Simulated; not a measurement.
# BaRh2Si2, r2SCAN: a self-consistent calculation at fixed positions

Program: an electronic-structure code (development build), plane waves with its own PAW datasets. The cell is a known structure type with other elements put in, then strained and with its atoms displaced. It was generated, and needn't be a real material.

## Input

Lengths are in Å, energies in eV and positions fractional. Keys for the starting density, mixing and convergence are left out.

```yaml
crystal:
  lattice:
    - [-0.048156, 4.215027, 0.13554]
    - [4.31174, -0.048156, 0.074974]
    - [2.038338, 1.914486, -5.051997]
  atoms:
    - { symbol: Ba, position: [0.023071, 0.993701, 0.000977] }
    - { symbol: Rh, position: [0.739186, 0.251868, 0.505318] }
    - { symbol: Rh, position: [0.237501, 0.752788, 0.505608] }
    - { symbol: Si, position: [0.380275, 0.343674, 0.26194] }
    - { symbol: Si, position: [0.612986, 0.632387, 0.741583] }
kpoints:
  mp_grid: { grid: [5, 5, 4], shift: [0.0, 0.5, 0.5] }
magnetization:
  spin_polarized: false
scf:
  occupations: { method: fermi_dirac }
  lower_state_search: "off"
hamiltonian:
  pseudopotentials: { kind: paw }
  xc: r2scan
basis:
  ecutwfc: 500
```

## Result

- Free energy: -20076.8881 eV per cell, -4015.3776 eV per atom (its zero depends on the PAW datasets)
- Energy extrapolated to zero smearing: -20076.8481 eV per cell
- Valence electrons: 52
- k-points at the start of the run: 50
- Spin: not polarised

Electrons near each atom are the smooth valence density's integral over a sphere (radii in Å: Ba 1.40, Rh 1.40, Si 1.40). The spheres may overlap, only waves up to 11 Å⁻¹ are summed, and the values aren't ionic charges.

| Atom | Electrons |
|---|---|
| Ba 1 | 7.49 |
| Rh 2 | 16.43 |
| Rh 3 | 16.43 |
| Si 4 | 3.61 |
| Si 5 | 3.63 |

Long-wave Fourier components of the smooth valence density, as its integral over the cell times exp(-iG·r), in electrons:

| h k l | d, Å | Re | Im |
|---|---|---|---|
| 0 0 1 | 5.147 | -22.5 | 0.95 |
| 0 1 0 | 4.027 | 2.95 | 0.02 |
| 1 0 0 | 3.987 | 2.41 | -0.82 |
| 0 1 1 | 3.924 | 2.20 | 0.00 |
| 1 0 1 | 3.808 | 2.59 | -0.78 |
| 1 -1 0 | 3.048 | -16.0 | -2.70 |
| 1 1 1 | 2.974 | -15.9 | -0.69 |
| 1 0 -1 | 2.749 | 3.85 | -0.37 |
| 0 1 -1 | 2.733 | 4.07 | 0.24 |
| 1 1 0 | 2.659 | 21.7 | 0.83 |
| 1 -1 -1 | 2.647 | 21.7 | 1.88 |
| 0 1 2 | 2.637 | 3.64 | 0.12 |
| 1 -1 1 | 2.598 | 20.8 | 0.57 |
| 1 0 2 | 2.578 | 3.44 | -0.40 |

This state isn't known to be the ground state.
